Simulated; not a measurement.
# Fe2BaP2Cd2Cl4, r2SCAN: a self-consistent calculation at fixed positions

Program: an electronic-structure code (development build), plane waves with its own PAW datasets. The cell is a stack of two films. It was generated, and needn't be a real material.

## Input

Lengths are in Å, energies in eV and positions fractional. Keys for the starting density, mixing and convergence are left out.

```yaml
crystal:
  lattice:
    - [6.502558, -0.083747, -0.150182]
    - [1.090589, 3.695806, -0.071453]
    - [-0.249986, -0.133219, 11.719643]
  atoms:
    - { symbol: Fe, position: [0.387416, 0.638781, 0.137287] }
    - { symbol: Fe, position: [0.485982, 0.096626, 0.309617] }
    - { symbol: Ba, position: [0.858848, 0.913197, 0.045838] }
    - { symbol: P, position: [0.219287, 0.236308, 0.16764] }
    - { symbol: P, position: [0.65822, 0.502705, 0.279531] }
    - { symbol: Cd, position: [0.609961, 0.462152, 0.526088] }
    - { symbol: Cd, position: [0.717766, 0.934548, 0.821562] }
    - { symbol: Cl, position: [0.32814, 0.108741, 0.456863] }
    - { symbol: Cl, position: [0.446055, 0.550577, 0.73869] }
    - { symbol: Cl, position: [0.890191, 0.816464, 0.596594] }
    - { symbol: Cl, position: [0.992684, 0.276562, 0.883374] }
kpoints:
  mp_grid: { grid: [3, 5, 2], shift: [0.5, 0.0, 0.0] }
magnetization:
  spin_polarized: false
scf:
  occupations: { method: fermi_dirac }
  lower_state_search: "off"
hamiltonian:
  pseudopotentials: { kind: paw }
  xc: r2scan
basis:
  ecutwfc: 500
```

## Result

- Free energy: -37329.8868 eV per cell, -3393.6261 eV per atom (its zero depends on the PAW datasets)
- Energy extrapolated to zero smearing: -37329.7548 eV per cell
- Valence electrons: 120
- k-points at the start of the run: 16
- Spin: not polarised

Electrons near each atom are the smooth valence density's integral over a sphere (radii in Å: Fe 1.40, Ba 1.40, P 1.39, Cd 1.40, Cl 1.28). The spheres may overlap, only waves up to 11 Å⁻¹ are summed, and the values aren't ionic charges.

| Atom | Electrons |
|---|---|
| Fe 1 | 15.78 |
| Fe 2 | 16.25 |
| Ba 3 | 7.47 |
| P 4 | 4.70 |
| P 5 | 4.64 |
| Cd 6 | 18.50 |
| Cd 7 | 18.66 |
| Cl 8 | 6.37 |
| Cl 9 | 6.18 |
| Cl 10 | 6.18 |
| Cl 11 | 6.30 |

Long-wave Fourier components of the smooth valence density, as its integral over the cell times exp(-iG·r), in electrons:

| h k l | d, Å | Re | Im |
|---|---|---|---|
| 0 0 1 | 11.708 | -3.50 | -3.90 |
| 1 0 0 | 6.257 | -37.6 | 20.0 |
| 0 0 2 | 5.854 | -4.91 | 0.36 |
| 1 0 -1 | 5.603 | 44.1 | -22.2 |
| 1 0 1 | 5.438 | -7.45 | 13.7 |
| 1 0 -2 | 4.354 | 23.9 | 3.83 |
| 1 0 2 | 4.200 | -2.94 | 4.08 |
| 0 0 3 | 3.903 | -29.9 | 1.73 |
| 0 1 0 | 3.709 | 3.44 | 3.17 |
| 1 1 0 | 3.652 | 4.52 | 9.98 |
| 0 1 -1 | 3.561 | 17.5 | 8.76 |
| 1 1 -1 | 3.532 | 5.29 | 7.23 |
| 0 1 1 | 3.511 | 3.56 | 15.0 |
| 1 1 1 | 3.442 | -8.45 | 7.15 |

This state isn't known to be the ground state.
